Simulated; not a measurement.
# Cu3NbS3, LDA with spin-orbit coupling: a self-consistent calculation at fixed positions

Program: an electronic-structure code (development build), plane waves with its own PAW datasets. The cell is a crystal's, with a point defect. It was generated, and needn't be a real material.

## Input

Lengths are in Å, energies in eV and positions fractional. Keys for the starting density, mixing and convergence are left out.

```yaml
crystal:
  lattice:
    - [5.371716, 0.003501, -0.002118]
    - [0.003501, 5.406633, -0.017483]
    - [-0.002118, -0.017483, 5.475249]
  atoms:
    - { symbol: Cu, position: [0.510726, 0.0019, 0.018888], spin: 1, spin_axis: [-0.00039, -0.00319, 0.99999] }
    - { symbol: Cu, position: [0.988241, 0.491402, 0.001359], spin: 1, spin_axis: [-0.00039, -0.00319, 0.99999] }
    - { symbol: Cu, position: [0.009901, 0.998625, 0.49635], spin: 1, spin_axis: [-0.00039, -0.00319, 0.99999] }
    - { symbol: Nb, position: [0.995227, 0.009211, 0.00187], spin: 1, spin_axis: [-0.00039, -0.00319, 0.99999] }
    - { symbol: S, position: [0.247138, 0.246017, 0.23192] }
    - { symbol: S, position: [0.239534, 0.757241, 0.752754] }
    - { symbol: S, position: [0.769737, 0.248224, 0.761622] }
kpoints:
  mp_grid: { grid: [4, 4, 4], shift: [0.5, 0.5, 0.0] }
magnetization:
  noncollinear: true
  spin_orbit: true
scf:
  occupations: { method: fermi_dirac }
hamiltonian:
  pseudopotentials: { kind: paw_fr }
  xc: lda
basis:
  ecutwfc: 420
```

## Result

- Free energy: -26720.7351 eV per cell, -3817.2479 eV per atom (its zero depends on the PAW datasets)
- Energy extrapolated to zero smearing: -26720.7204 eV per cell
- Valence electrons: 88
- k-points at the start of the run: 64
- Spin: spinor wavefunctions, with every site's spin moment under 0.01 μB

Electrons near each atom are the smooth valence density's integral over a sphere (radii in Å: Cu 1.40, Nb 1.40, S 1.32). The spheres may overlap, only waves up to 11 Å⁻¹ are summed, and the values aren't ionic charges.

| Atom | Electrons |
|---|---|
| Cu 1 | 18.66 |
| Cu 2 | 18.77 |
| Cu 3 | 18.66 |
| Nb 4 | 11.88 |
| S 5 | 5.52 |
| S 6 | 5.40 |
| S 7 | 5.55 |

Long-wave Fourier components of the smooth valence density, as its integral over the cell times exp(-iG·r), in electrons:

| h k l | d, Å | Re | Im |
|---|---|---|---|
| 0 0 1 | 5.475 | 28.5 | 1.92 |
| 0 1 0 | 5.407 | 28.0 | -6.18 |
| 1 0 0 | 5.372 | 28.5 | -2.92 |
| 0 1 -1 | 3.860 | -3.89 | -0.23 |
| 1 0 -1 | 3.836 | -3.89 | 1.35 |
| 0 1 1 | 3.835 | -11.0 | -4.44 |
| 1 0 1 | 3.833 | -10.6 | 5.21 |
| 1 1 0 | 3.813 | -3.78 | -2.39 |
| 1 -1 0 | 3.808 | -10.9 | 0.29 |
| 1 1 -1 | 3.136 | -37.4 | -10.0 |
| 1 -1 1 | 3.132 | -37.1 | -4.57 |
| 1 1 1 | 3.122 | -36.8 | 9.53 |
| 1 -1 -1 | 3.120 | -37.1 | 9.04 |
| 0 0 2 | 2.738 | 41.0 | -2.93 |

This state isn't known to be the ground state.
